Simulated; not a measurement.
# Co4H8O8, PBE +U: a self-consistent calculation at fixed positions

Program: an electronic-structure code (development build), plane waves with its own PAW datasets. The cell is a known structure type with other elements put in, at an estimated volume. It was generated, and needn't be a real material.

## Input

Lengths are in Å, energies in eV and positions fractional. Keys for the starting density, mixing and convergence are left out.

```yaml
crystal:
  lattice:
    - [5.08158291, 0.0, 3.10235768]
    - [-5.24623753, 0.0, 3.10235768]
    - [2.54079095, 4.66019109, 1.55117834]
  atoms:
    - { symbol: Co, position: [0.34746, 0.5, 0.30508], spin: 3.0 }
    - { symbol: Co, position: [0.84746, 0.0, 0.30508], spin: 3.0 }
    - { symbol: Co, position: [0.15254, 0.0, 0.69492], spin: -3.0 }
    - { symbol: Co, position: [0.65254, 0.5, 0.69492], spin: -3.0 }
    - { symbol: H, position: [0.419223, 0.743309, 0.67609] }
    - { symbol: H, position: [0.919223, 0.243309, 0.67609] }
    - { symbol: H, position: [0.095313, 0.743309, 0.32391] }
    - { symbol: H, position: [0.595313, 0.243309, 0.32391] }
    - { symbol: H, position: [0.166, 0.666, 0.0] }
    - { symbol: H, position: [0.666, 0.166, 0.0] }
    - { symbol: O, position: [0.302, 0.187, 0.0] }
    - { symbol: O, position: [0.802, 0.687, 0.0] }
    - { symbol: O, position: [0.4074, 0.808, 0.5592] }
    - { symbol: O, position: [0.9074, 0.308, 0.5592] }
    - { symbol: O, position: [0.4666, 0.308, 0.4408] }
    - { symbol: O, position: [0.9666, 0.808, 0.4408] }
    - { symbol: H, position: [0.458, 0.792, 0.0] }
    - { symbol: H, position: [0.958, 0.292, 0.0] }
    - { symbol: O, position: [0.3145, 0.6275, 0.0] }
    - { symbol: O, position: [0.8145, 0.1275, 0.0] }
kpoints:
  mp_grid: { grid: [4, 4, 4], shift: [0.0, 0.5, 0.0] }
magnetization:
  spin_polarized: true
scf:
  occupations: { method: fermi_dirac, width: 0.0121 }
hamiltonian:
  pseudopotentials: { kind: paw }
  xc: pbe
  hubbard: { projectors: atomic, sites: [{ species: Co, l: d, u_eff: 1.16 }] }
basis:
  ecutwfc: 420
```

## Result

- Free energy: -25160.4087 eV per cell, -1258.0204 eV per atom (its zero depends on the PAW datasets)
- Energy extrapolated to zero smearing: -25160.4087 eV per cell
- Valence electrons: 124
- k-points at the start of the run: 32
- Spin: collinear
- Total spin moment of the cell: about 0.0 μB

Electrons near each atom are the smooth valence density's integral over a sphere (radii in Å: Co 1.39, H 0.66, O 0.95). The spheres may overlap, only waves up to 11 Å⁻¹ are summed, and the values aren't ionic charges. The spin moments are the program's own, from other spheres that don't overlap.

| Atom | Electrons | Spin moment, μB |
|---|---|---|
| Co 1 | 16.53 | 2.41 |
| Co 2 | 16.53 | 2.41 |
| Co 3 | 16.53 | -2.41 |
| Co 4 | 16.53 | -2.41 |
| H 5 | 1.34 | 0.00 |
| H 6 | 1.34 | 0.00 |
| H 7 | 1.34 | 0.00 |
| H 8 | 1.34 | 0.00 |
| H 9 | 0.94 | 0.00 |
| H 10 | 0.94 | 0.00 |
| O 11 | 5.59 | 0.00 |
| O 12 | 5.59 | 0.00 |
| O 13 | 5.99 | 0.03 |
| O 14 | 5.99 | 0.03 |
| O 15 | 5.99 | -0.03 |
| O 16 | 5.99 | -0.03 |
| H 17 | 1.06 | 0.00 |
| H 18 | 1.06 | 0.00 |
| O 19 | 6.03 | 0.00 |
| O 20 | 6.03 | 0.00 |

Long-wave Fourier components of the smooth valence density, as the integral over the cell of the density times exp(-iG·r), in electrons:

| h k l | d, Å | Re | Im |
|---|---|---|---|
| 0 0 1 | 4.660 | -17.0 | 0.00 |
| 1 -1 0 | 4.516 | 31.1 | 1.02 |
| 1 -1 1 | 4.516 | 31.1 | 1.02 |
| 1 1 0 | 2.944 | 32.7 | 2.48 |
| 1 1 1 | 2.944 | 32.7 | 2.48 |
| 0 2 0 | 2.691 | 25.4 | -3.71 |
| 1 -1 -1 | 2.662 | -35.3 | 8.86 |
| 1 -1 2 | 2.662 | -35.3 | 8.86 |
| 2 0 1 | 2.628 | 21.3 | -0.81 |
| 2 -2 1 | 2.581 | 44.5 | 1.72 |
| 0 2 -1 | 2.330 | -10.1 | -21.9 |
| 0 2 1 | 2.330 | -10.1 | -21.9 |
| 0 0 2 | 2.330 | -7.41 | 0.00 |
| 2 0 0 | 2.289 | -14.7 | 18.9 |

This state isn't known to be the ground state.
